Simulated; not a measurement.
# Sr2SbMnO6, PBE: a self-consistent calculation at fixed positions

Program: an electronic-structure code (development build), plane waves with its own PAW datasets. The cell is strained, with displaced atoms. It was generated, and needn't be a real material.

## Input

Lengths are in Å, energies in eV and positions fractional. Keys for the starting density, mixing and convergence are left out.

```yaml
crystal:
  lattice:
    - [0.030557, 5.607439, -0.002082]
    - [5.631681, 0.030557, -0.027869]
    - [2.85139, 2.820512, -4.076393]
  atoms:
    - { symbol: Sr, position: [0.28408, 0.786192, 0.453988] }
    - { symbol: Sr, position: [0.736323, 0.27232, 0.529678] }
    - { symbol: Sb, position: [0.970116, 0.929357, 0.077046] }
    - { symbol: Mn, position: [0.448982, 0.466992, 0.052267] }
    - { symbol: O, position: [0.702846, 0.777558, 0.471549] }
    - { symbol: O, position: [0.228997, 0.233449, 0.56135] }
    - { symbol: O, position: [0.258615, 0.248757, 0.946815] }
    - { symbol: O, position: [0.279181, 0.80711, 0.955815] }
    - { symbol: O, position: [0.771127, 0.737256, 0.98328] }
    - { symbol: O, position: [0.822792, 0.25643, 0.90845] }
kpoints:
  mp_grid: { grid: [4, 4, 5], shift: [0.0, 0.5, 0.5] }
magnetization:
  spin_polarized: false
scf:
  occupations: { method: fermi_dirac, width: 0.0317 }
hamiltonian:
  pseudopotentials: { kind: paw }
  xc: pbe
basis:
  ecutwfc: 420
```

## Result

- Free energy: -20875.3661 eV per cell, -2087.5366 eV per atom (its zero depends on the PAW datasets)
- Energy extrapolated to zero smearing: -20875.3374 eV per cell
- Valence electrons: 86
- k-points at the start of the run: 40
- Spin: not polarised

Electrons near each atom are the smooth valence density's integral over a sphere (radii in Å: Sr 1.40, Sb 1.40, Mn 1.40, O 0.95). The spheres may overlap, only waves up to 11 Å⁻¹ are summed, and the values aren't ionic charges.

| Atom | Electrons |
|---|---|
| Sr 1 | 8.07 |
| Sr 2 | 8.11 |
| Sb 3 | 15.06 |
| Mn 4 | 14.34 |
| O 5 | 5.95 |
| O 6 | 5.62 |
| O 7 | 5.70 |
| O 8 | 5.81 |
| O 9 | 5.69 |
| O 10 | 5.67 |

Long-wave Fourier components of the smooth valence density, as the integral over the cell of the density times exp(-iG·r), in electrons:

| h k l | d, Å | Re | Im |
|---|---|---|---|
| 0 1 1 | 4.649 | 7.15 | 1.46 |
| 1 0 1 | 4.616 | 2.54 | -2.44 |
| 1 0 0 | 4.613 | -1.79 | -2.33 |
| 0 1 0 | 4.606 | 1.40 | 1.66 |
| 0 0 1 | 4.061 | 18.2 | -1.87 |
| 1 1 1 | 3.995 | 20.0 | 4.42 |
| 1 -1 0 | 3.952 | 20.0 | -0.53 |
| 1 1 2 | 2.859 | 18.5 | -5.71 |
| 1 -1 -1 | 2.842 | 18.4 | 4.84 |
| 1 1 0 | 2.837 | 13.8 | 2.50 |
| 1 -1 1 | 2.823 | 17.0 | -9.42 |
| 0 2 1 | 2.816 | 18.1 | -2.81 |
| 2 0 1 | 2.804 | 16.6 | 5.60 |
| 0 1 2 | 2.450 | -3.74 | 4.02 |

This state isn't known to be the ground state. Spin polarisation was switched off, and a magnetic state may lie much lower.
